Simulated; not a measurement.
# Ir4Ga4, a composed functional +U: a self-consistent calculation at fixed positions

Program: an electronic-structure code (development build), plane waves with its own PAW datasets. The cell is strained, with displaced atoms. It was generated, and needn't be a real material.

## Input

Lengths are in Å, energies in eV and positions fractional. Keys for the starting density, mixing and convergence are left out.

```yaml
crystal:
  lattice:
    - [2.967882, 3.036558, -3.04416]
    - [-2.95182, 2.992186, 3.01585]
    - [2.946951, -0.006124, 3.017104]
  atoms:
    - { symbol: Ir, position: [0.226606, 0.21601, 0.521847] }
    - { symbol: Ir, position: [0.73108, 0.721743, 0.5362] }
    - { symbol: Ir, position: [0.506283, 0.974635, 0.003231] }
    - { symbol: Ir, position: [0.003789, 0.480592, 0.979497] }
    - { symbol: Ga, position: [0.024425, 0.985634, 0.042737] }
    - { symbol: Ga, position: [0.510484, 0.455001, 0.992298] }
    - { symbol: Ga, position: [0.748778, 0.260535, 0.509812] }
    - { symbol: Ga, position: [0.246789, 0.745741, 0.44363] }
kpoints:
  mp_grid: { grid: [4, 4, 4], shift: [0.5, 0.5, 0.0] }
magnetization:
  spin_polarized: false
scf:
  occupations: { method: fermi_dirac }
  lower_state_search: "off"
hamiltonian:
  pseudopotentials: { kind: paw }
  xc: { exchange: { pbe: 0.72, rpbe: 0.28 }, correlation: pbe }
  hubbard:
    projectors: all-electron-ortho-atomic
    sites: [{ species: Ir, l: d, u_eff: 1.72 }]
basis:
  ecutwfc: 420
```

## Result

- Free energy: -62891.0533 eV per cell, -7861.3817 eV per atom (its zero depends on the PAW datasets)
- Energy extrapolated to zero smearing: -62891.0069 eV per cell
- Valence electrons: 120
- k-points at the start of the run: 32
- Spin: not polarised

Electrons near each atom are the smooth valence density's integral over a sphere (radii in Å: Ir 1.40, Ga 1.40). The spheres may overlap, only waves up to 11 Å⁻¹ are summed, and the values aren't ionic charges.

| Atom | Electrons |
|---|---|
| Ir 1 | 16.33 |
| Ir 2 | 16.26 |
| Ir 3 | 16.30 |
| Ir 4 | 16.33 |
| Ga 5 | 12.67 |
| Ga 6 | 12.64 |
| Ga 7 | 12.65 |
| Ga 8 | 12.70 |

Eigenvalues of the Hubbard occupation matrices (for one spin):

- Ir 1 5d: 0.77 0.78 0.85 0.86 0.87
- Ir 2 5d: 0.75 0.78 0.85 0.86 0.87
- Ir 3 5d: 0.77 0.77 0.85 0.86 0.87
- Ir 4 5d: 0.76 0.78 0.85 0.86 0.87

Long-wave Fourier components of the smooth valence density, as its integral over the cell times exp(-iG·r), in electrons:

| h k l | d, Å | Re | Im |
|---|---|---|---|
| 1 0 0 | 4.936 | 0.43 | -0.69 |
| 0 1 0 | 4.887 | -0.22 | -1.46 |
| 1 -1 0 | 4.234 | -0.58 | -4.09 |
| 0 0 1 | 4.216 | 0.63 | 0.76 |
| 1 0 -1 | 3.231 | 4.28 | 0.44 |
| 0 1 1 | 3.211 | 3.95 | -5.35 |
| 1 0 1 | 3.181 | -6.06 | -2.50 |
| 0 1 -1 | 3.175 | -2.93 | 3.81 |
| 1 -1 -1 | 3.023 | -4.63 | -3.20 |
| 1 1 0 | 3.014 | -2.90 | -7.50 |
| 1 -1 1 | 2.953 | -4.70 | 3.22 |
| 2 -1 0 | 2.567 | 0.68 | -0.39 |
| 1 -2 0 | 2.546 | 3.14 | 2.86 |
| 2 0 0 | 2.468 | 0.10 | -9.15 |

This state isn't known to be the ground state.
